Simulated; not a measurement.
# Cu2V2O4, PBE +U: a self-consistent calculation at fixed positions

Program: an electronic-structure code (development build), plane waves with its own PAW datasets. The cell is a known structure type with other elements put in, at an estimated volume. It was generated, and needn't be a real material.

## Input

Lengths are in Å, energies in eV and positions fractional. Keys for the starting density, mixing and convergence are left out.

```yaml
crystal:
  lattice:
    - [0.79337164, -1.40628315, -2.67364636]
    - [5.3547191, 4.63555745, -2.67364636]
    - [6.14809075, 0.0, 0.0]
  atoms:
    - { symbol: Cu, position: [0.0, 0.0, 0.0], spin: 1.0 }
    - { symbol: Cu, position: [0.5, 0.5, 0.5], spin: 1.0 }
    - { symbol: V, position: [0.25, 0.25, 0.25], spin: 2.0 }
    - { symbol: V, position: [0.75, 0.75, 0.75], spin: 2.0 }
    - { symbol: O, position: [0.333335, 0.555555, 0.777775] }
    - { symbol: O, position: [0.833335, 0.055555, 0.277775] }
    - { symbol: O, position: [0.166665, 0.944445, 0.722225] }
    - { symbol: O, position: [0.666665, 0.444445, 0.222225] }
kpoints:
  mp_grid: { grid: [6, 4, 4], shift: [0.0, 0.0, 0.5] }
magnetization:
  spin_polarized: true
scf:
  occupations: { method: fermi_dirac }
hamiltonian:
  pseudopotentials: { kind: paw }
  xc: pbe
  hubbard:
    projectors: all-electron-ortho-atomic
    sites:
      - { species: Cu, l: d, u_eff: 2.05 }
      - { species: V, l: d, u_eff: 4.78 }
basis:
  ecutwfc: 420
```

## Result

- Free energy: -21341.1132 eV per cell, -2667.6392 eV per atom (its zero depends on the PAW datasets)
- Energy extrapolated to zero smearing: -21341.1132 eV per cell
- Valence electrons: 88
- k-points at the start of the run: 48 (the crystal's symmetry wasn't imposed)
- Spin: collinear
- Total spin moment of the cell: about 4.0 μB

Electrons near each atom are the smooth valence density's integral over a sphere (radii in Å: Cu 1.40, V 1.40, O 0.95). The spheres may overlap, only waves up to 11 Å⁻¹ are summed, and the values aren't ionic charges. The spin moments are the program's own, from other spheres that don't overlap.

| Atom | Electrons | Spin moment, μB |
|---|---|---|
| Cu 1 | 18.56 | 0.00 |
| Cu 2 | 18.56 | 0.00 |
| V 3 | 12.45 | 1.61 |
| V 4 | 12.46 | 1.60 |
| O 5 | 5.74 | -0.02 |
| O 6 | 5.74 | -0.02 |
| O 7 | 5.74 | -0.02 |
| O 8 | 5.74 | -0.02 |

Long-wave Fourier components of the smooth valence density, as its integral over the cell times exp(-iG·r), in electrons:

| h k l | d, Å | Re | Im |
|---|---|---|---|
| 0 1 1 | 5.878 | 1.43 | 0.00 |
| 0 1 0 | 5.347 | 0.00 | -0.03 |
| 0 2 2 | 2.939 | 36.3 | 0.00 |
| 0 1 2 | 2.758 | 0.00 | -0.11 |
| 1 1 0 | 2.674 | 25.1 | 0.00 |
| 1 0 1 | 2.674 | 25.1 | 0.00 |
| 0 2 0 | 2.674 | 25.1 | 0.00 |
| 1 2 1 | 2.586 | 44.4 | 0.00 |
| 1 -1 0 | 2.586 | 44.4 | 0.00 |
| 0 1 -1 | 2.586 | 44.5 | 0.00 |
| 1 -1 -1 | 2.442 | 0.00 | -0.09 |
| 1 2 2 | 2.442 | 0.00 | 0.09 |
| 0 3 2 | 2.425 | 0.00 | 0.02 |
| 1 0 -1 | 2.305 | 25.0 | 0.00 |

This state isn't known to be the ground state.
